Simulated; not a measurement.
# Tl2P2O8, a composed functional: a self-consistent calculation at fixed positions

Program: an electronic-structure code (development build), plane waves with its own PAW datasets. The cell is a known structure type with other elements put in, at an estimated volume. It was generated, and needn't be a real material.

## Input

Lengths are in Å, energies in eV and positions fractional. Keys for the starting density, mixing and convergence are left out.

```yaml
crystal:
  lattice:
    - [4.76125, 0.0, 0.0]
    - [0.0, 6.913636, 0.0]
    - [-0.500308, 0.0, 4.575629]
  atoms:
    - { symbol: Tl, position: [0.14343, 0.25, 0.1675] }
    - { symbol: Tl, position: [0.85657, 0.75, 0.8325] }
    - { symbol: P, position: [0.3736, 0.75, 0.3042] }
    - { symbol: P, position: [0.6264, 0.25, 0.6958] }
    - { symbol: O, position: [0.678, 0.75, 0.23] }
    - { symbol: O, position: [0.322, 0.25, 0.77] }
    - { symbol: O, position: [0.599, 0.25, 0.368] }
    - { symbol: O, position: [0.401, 0.75, 0.632] }
    - { symbol: O, position: [0.208, 0.579, 0.174] }
    - { symbol: O, position: [0.792, 0.079, 0.826] }
    - { symbol: O, position: [0.792, 0.421, 0.826] }
    - { symbol: O, position: [0.208, 0.921, 0.174] }
kpoints:
  mp_grid: { grid: [4, 3, 4], shift: [0.5, 0.0, 0.0] }
magnetization:
  spin_polarized: false
scf:
  occupations: { method: methfessel_paxton, width: 0.0142 }
  lower_state_search: "off"
hamiltonian:
  pseudopotentials: { kind: paw }
  xc: { exchange: rpbe, correlation: lda }
basis:
  ecutwfc: 420
```

## Result

- Free energy: -29271.2349 eV per cell, -2439.2696 eV per atom (its zero depends on the PAW datasets)
- Energy extrapolated to zero smearing: -29271.2349 eV per cell
- Valence electrons: 84
- k-points at the start of the run: 16
- Spin: not polarised

Electrons near each atom are the smooth valence density's integral over a sphere (radii in Å: Tl 1.40, P 1.39, O 0.95). The spheres may overlap, only waves up to 11 Å⁻¹ are summed, and the values aren't ionic charges.

| Atom | Electrons |
|---|---|
| Tl 1 | 11.10 |
| Tl 2 | 11.10 |
| P 3 | 10.40 |
| P 4 | 10.40 |
| O 5 | 5.97 |
| O 6 | 5.97 |
| O 7 | 5.95 |
| O 8 | 5.95 |
| O 9 | 5.96 |
| O 10 | 5.96 |
| O 11 | 5.96 |
| O 12 | 5.96 |

Long-wave Fourier components of the smooth valence density, as its integral over the cell times exp(-iG·r), in electrons:

| h k l | d, Å | Re | Im |
|---|---|---|---|
| 1 0 0 | 4.733 | -0.26 | 0.00 |
| 0 0 1 | 4.576 | 11.4 | 0.00 |
| 1 1 0 | 3.905 | -3.77 | 0.00 |
| 1 -1 0 | 3.905 | 3.77 | 0.00 |
| 0 1 1 | 3.816 | 1.06 | 0.00 |
| 0 1 -1 | 3.816 | -1.06 | 0.00 |
| 1 0 -1 | 3.484 | 30.1 | 0.00 |
| 0 2 0 | 3.457 | -28.3 | 0.00 |
| 1 0 1 | 3.124 | -3.50 | 0.00 |
| 1 1 -1 | 3.112 | -0.84 | 0.00 |
| 1 -1 -1 | 3.112 | 0.84 | 0.00 |
| 1 1 1 | 2.847 | -11.8 | 0.00 |
| 1 -1 1 | 2.847 | 11.8 | 0.00 |
| 1 2 0 | 2.792 | 7.15 | 0.00 |

This state isn't known to be the ground state.
